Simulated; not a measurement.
# W3Sb, a composed functional: a self-consistent calculation at fixed positions

Program: an electronic-structure code (development build), plane waves with its own PAW datasets. The cell is a known structure type with other elements put in, at an estimated volume. It was generated, and needn't be a real material.

## Input

Lengths are in Å, energies in eV and positions fractional. Keys for the starting density, mixing and convergence are left out.

```yaml
crystal:
  lattice:
    - [0.0, 3.51574788, 3.51574788]
    - [3.51574788, 0.0, 3.51574788]
    - [3.51574788, 3.51574788, 0.0]
  atoms:
    - { symbol: W, position: [0.5, 0.5, 0.5] }
    - { symbol: W, position: [0.25, 0.25, 0.25] }
    - { symbol: W, position: [0.75, 0.75, 0.75] }
    - { symbol: Sb, position: [0.0, 0.0, 0.0] }
kpoints:
  mp_grid: { grid: [5, 5, 5], shift: [0.0, 0.0, 0.0] }
magnetization:
  spin_polarized: false
scf:
  occupations: { method: fermi_dirac }
  lower_state_search: "off"
hamiltonian:
  pseudopotentials: { kind: paw }
  xc: { exchange: { pbe: 0.31, slater: 0.69 }, correlation: pbe }
basis:
  ecutwfc: 420
```

## Result

- Free energy: -36785.1332 eV per cell, -9196.2833 eV per atom (its zero depends on the PAW datasets)
- Energy extrapolated to zero smearing: -36785.0436 eV per cell
- Valence electrons: 57
- k-points at the start of the run: 10
- Spin: not polarised

Electrons near each atom are the smooth valence density's integral over a sphere (radii in Å: W 1.40, Sb 1.40). The spheres may overlap, only waves up to 11 Å⁻¹ are summed, and the values aren't ionic charges.

| Atom | Electrons |
|---|---|
| W 1 | 11.99 |
| W 2 | 12.03 |
| W 3 | 12.03 |
| Sb 4 | 13.02 |

Long-wave Fourier components of the smooth valence density, as its integral over the cell times exp(-iG·r), in electrons:

| h k l | d, Å | Re | Im |
|---|---|---|---|
| 1 1 1 | 4.060 | 1.28 | 0.00 |
| 0 0 1 | 4.060 | 1.28 | 0.00 |
| 0 1 0 | 4.060 | 1.28 | 0.00 |
| 1 0 0 | 4.060 | 1.28 | 0.00 |
| 0 1 1 | 3.516 | 1.36 | 0.00 |
| 1 0 1 | 3.516 | 1.36 | 0.00 |
| 1 1 0 | 3.516 | 1.36 | 0.00 |
| 0 1 -1 | 2.486 | 24.2 | 0.00 |
| 1 0 -1 | 2.486 | 24.2 | 0.00 |
| 1 1 2 | 2.486 | 24.2 | 0.00 |
| 1 2 1 | 2.486 | 24.2 | 0.00 |
| 1 -1 0 | 2.486 | 24.2 | 0.00 |
| 2 1 1 | 2.486 | 24.2 | 0.00 |
| 0 1 2 | 2.120 | 2.01 | 0.00 |

This state isn't known to be the ground state.
